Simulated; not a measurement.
# Fe2Al4O8, r2SCAN: a self-consistent calculation at fixed positions

Program: an electronic-structure code (development build), plane waves with its own PAW datasets. The cell is strained, with displaced atoms. It was generated, and needn't be a real material.

## Input

Lengths are in Å, energies in eV and positions fractional. Keys for the starting density, mixing and convergence are left out.

```yaml
crystal:
  lattice:
    - [-0.003352, 4.01828, 4.011375]
    - [4.012514, -0.001211, 4.009234]
    - [4.012889, 4.016515, -0.001586]
  atoms:
    - { symbol: Fe, position: [0.13471, 0.115139, 0.137579] }
    - { symbol: Fe, position: [0.910419, 0.840852, 0.851499] }
    - { symbol: Al, position: [0.427644, 0.533045, 0.527691] }
    - { symbol: Al, position: [0.016893, 0.502452, 0.471713] }
    - { symbol: Al, position: [0.469807, 0.512753, 0.026551] }
    - { symbol: Al, position: [0.499336, 0.005424, 0.531894] }
    - { symbol: O, position: [0.240098, 0.277517, 0.238666] }
    - { symbol: O, position: [0.268686, 0.75214, 0.755795] }
    - { symbol: O, position: [0.263441, 0.196973, 0.74719] }
    - { symbol: O, position: [0.757215, 0.298858, 0.692891] }
    - { symbol: O, position: [0.723441, 0.308643, 0.215696] }
    - { symbol: O, position: [0.720422, 0.723837, 0.744582] }
    - { symbol: O, position: [0.234545, 0.717777, 0.280523] }
    - { symbol: O, position: [0.731438, 0.738164, 0.299939] }
kpoints:
  mp_grid: { grid: [4, 4, 4], shift: [0.0, 0.0, 0.0] }
magnetization:
  spin_polarized: false
scf:
  occupations: { method: tetrahedron }
  lower_state_search: "off"
hamiltonian:
  pseudopotentials: { kind: paw }
  xc: r2scan
basis:
  ecutwfc: 500
```

## Result

- Free energy: -15688.3591 eV per cell, -1120.5971 eV per atom (its zero depends on the PAW datasets)
- Valence electrons: 92
- k-points at the start of the run: 36
- Spin: not polarised

Electrons near each atom are the smooth valence density's integral over a sphere (radii in Å: Fe 1.40, Al 1.40, O 0.95). The spheres may overlap, only waves up to 11 Å⁻¹ are summed, and the values aren't ionic charges.

| Atom | Electrons |
|---|---|
| Fe 1 | 16.96 |
| Fe 2 | 16.45 |
| Al 3 | 3.47 |
| Al 4 | 4.28 |
| Al 5 | 4.15 |
| Al 6 | 4.21 |
| O 7 | 5.97 |
| O 8 | 6.04 |
| O 9 | 5.95 |
| O 10 | 5.78 |
| O 11 | 5.82 |
| O 12 | 5.94 |
| O 13 | 6.05 |
| O 14 | 5.82 |

Long-wave Fourier components of the smooth valence density, as its integral over the cell times exp(-iG·r), in electrons:

| h k l | d, Å | Re | Im |
|---|---|---|---|
| 1 0 0 | 4.638 | 15.4 | -3.67 |
| 0 0 1 | 4.636 | 11.0 | 0.80 |
| 0 1 0 | 4.635 | 9.71 | 3.46 |
| 1 1 1 | 4.633 | -12.6 | -0.47 |
| 1 0 1 | 4.018 | -1.02 | -3.09 |
| 0 1 1 | 4.014 | -5.12 | 0.91 |
| 1 1 0 | 4.011 | -0.06 | -4.92 |
| 1 -1 0 | 2.841 | 21.2 | -8.56 |
| 2 1 1 | 2.839 | -22.9 | 3.20 |
| 1 1 2 | 2.839 | -21.9 | -1.51 |
| 1 0 -1 | 2.839 | 21.1 | -4.19 |
| 0 1 -1 | 2.838 | 22.8 | -2.94 |
| 1 2 1 | 2.836 | -21.4 | -2.27 |
| 2 0 1 | 2.423 | -14.7 | 3.26 |

This state isn't known to be the ground state.
